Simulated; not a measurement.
# WCu2S4, r2SCAN: a self-consistent calculation at fixed positions

Program: an electronic-structure code (development build), plane waves with its own PAW datasets. The cell matches entry 7117863 of the Crystallography Open Database, at 1.002 times its volume per atom.

## Input

Lengths are in Å, energies in eV and positions fractional. Keys for the starting density, mixing and convergence are left out.

```yaml
crystal:
  lattice:
    - [-2.72383696, 2.72383696, 5.03748837]
    - [2.72383696, -2.72383696, 5.03748837]
    - [2.72383696, 2.72383696, -5.03748837]
  atoms:
    - { symbol: W, position: [0.0, 0.0, 0.0] }
    - { symbol: Cu, position: [0.0, 0.5, 0.5] }
    - { symbol: Cu, position: [0.5, 0.0, 0.5] }
    - { symbol: S, position: [0.357, 0.357, 0.4762] }
    - { symbol: S, position: [0.643, 0.1192, 0.0] }
    - { symbol: S, position: [0.8808, 0.8808, 0.5238] }
    - { symbol: S, position: [0.1192, 0.643, 0.0] }
kpoints:
  mp_grid: { grid: [4, 4, 5], shift: [0.0, 0.0, 0.0] }
magnetization:
  spin_polarized: false
scf:
  occupations: { method: fermi_dirac }
hamiltonian:
  pseudopotentials: { kind: paw }
  xc: r2scan
basis:
  ecutwfc: 500
```

## Result

- Free energy: -27286.6876 eV per cell, -3898.0982 eV per atom (its zero depends on the PAW datasets)
- Energy extrapolated to zero smearing: -27286.6875 eV per cell
- Valence electrons: 76
- k-points at the start of the run: 27
- Spin: not polarised

Electrons near each atom are the smooth valence density's integral over a sphere (radii in Å: W 1.40, Cu 1.40, S 1.32). The spheres may overlap, only waves up to 11 Å⁻¹ are summed, and the values aren't ionic charges.

| Atom | Electrons |
|---|---|
| W 1 | 13.13 |
| Cu 2 | 18.96 |
| Cu 3 | 18.96 |
| S 4 | 5.57 |
| S 5 | 5.57 |
| S 6 | 5.57 |
| S 7 | 5.57 |

Long-wave Fourier components of the smooth valence density, as its integral over the cell times exp(-iG·r), in electrons:

| h k l | d, Å | Re | Im |
|---|---|---|---|
| 1 1 -1 | 5.037 | 46.2 | 0.00 |
| 0 1 0 | 4.792 | 11.5 | 0.00 |
| 0 1 -1 | 4.792 | 11.5 | 0.00 |
| 1 0 0 | 4.792 | 11.5 | 0.00 |
| 1 0 -1 | 4.792 | 11.5 | 0.00 |
| 0 0 1 | 3.852 | -22.6 | 0.00 |
| 1 -1 0 | 3.852 | -22.6 | 0.00 |
| 0 2 -1 | 3.060 | -21.9 | -10.7 |
| 1 1 0 | 3.060 | -21.9 | 10.7 |
| 1 1 -2 | 3.060 | -21.9 | 10.7 |
| 2 0 -1 | 3.060 | -21.9 | -10.7 |
| 1 2 -2 | 2.859 | 6.39 | 0.00 |
| 1 2 -1 | 2.859 | 6.39 | 0.00 |
| 2 1 -2 | 2.859 | 6.39 | 0.00 |

This state isn't known to be the ground state.
